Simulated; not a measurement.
# Cs4Ag2Sb2, r2SCAN: a self-consistent calculation at fixed positions

Program: an electronic-structure code (development build), plane waves with its own PAW datasets. The cell is a known structure type with other elements put in, at an estimated volume. It was generated, and needn't be a real material.

## Input

Lengths are in Å, energies in eV and positions fractional. Keys for the starting density, mixing and convergence are left out.

```yaml
crystal:
  lattice:
    - [5.477027, 4.349095, 0.0]
    - [5.477027, -4.349095, 0.0]
    - [0.0, 0.0, -6.58922]
  atoms:
    - { symbol: Cs, position: [0.6822, 0.9744, 0.76] }
    - { symbol: Cs, position: [0.3178, 0.0256, 0.26] }
    - { symbol: Cs, position: [0.9744, 0.6822, 0.24] }
    - { symbol: Cs, position: [0.0256, 0.3178, 0.74] }
    - { symbol: Ag, position: [0.5023, 0.5023, 0.0] }
    - { symbol: Ag, position: [0.4977, 0.4977, 0.5] }
    - { symbol: Sb, position: [0.237, 0.763, 0.75] }
    - { symbol: Sb, position: [0.763, 0.237, 0.25] }
kpoints:
  mp_grid: { grid: [3, 3, 3], shift: [0.5, 0.5, 0.5] }
magnetization:
  spin_polarized: false
scf:
  occupations: { method: fermi_dirac }
  lower_state_search: "off"
hamiltonian:
  pseudopotentials: { kind: paw }
  xc: r2scan
basis:
  ecutwfc: 500
```

## Result

- Free energy: -50953.5319 eV per cell, -6369.1915 eV per atom (its zero depends on the PAW datasets)
- Energy extrapolated to zero smearing: -50953.5317 eV per cell
- Valence electrons: 104
- k-points at the start of the run: 8
- Spin: not polarised

Electrons near each atom are the smooth valence density's integral over a sphere (radii in Å: Cs 1.40, Ag 1.40, Sb 1.40). The spheres may overlap, only waves up to 11 Å⁻¹ are summed, and the values aren't ionic charges.

| Atom | Electrons |
|---|---|
| Cs 1 | 6.70 |
| Cs 2 | 6.70 |
| Cs 3 | 6.70 |
| Cs 4 | 6.70 |
| Ag 5 | 17.99 |
| Ag 6 | 17.99 |
| Sb 7 | 13.16 |
| Sb 8 | 13.16 |

Long-wave Fourier components of the smooth valence density, as its integral over the cell times exp(-iG·r), in electrons:

| h k l | d, Å | Re | Im |
|---|---|---|---|
| 0 1 0 | 6.812 | -24.6 | 0.00 |
| 1 0 0 | 6.812 | -24.6 | 0.00 |
| 1 1 0 | 5.477 | 45.2 | 0.00 |
| 0 1 1 | 4.736 | -15.7 | 1.20 |
| 0 1 -1 | 4.736 | 15.7 | 1.20 |
| 1 0 1 | 4.736 | 15.7 | 1.20 |
| 1 0 -1 | 4.736 | -15.7 | 1.20 |
| 1 -1 0 | 4.349 | 2.65 | 0.00 |
| 1 1 1 | 4.212 | 0.00 | 0.15 |
| 1 1 -1 | 4.212 | 0.00 | 0.15 |
| 1 -1 1 | 3.630 | -12.5 | 0.00 |
| 1 -1 -1 | 3.630 | 12.5 | 0.00 |
| 0 2 0 | 3.406 | 10.3 | 0.00 |
| 2 0 0 | 3.406 | 10.3 | 0.00 |

This state isn't known to be the ground state.
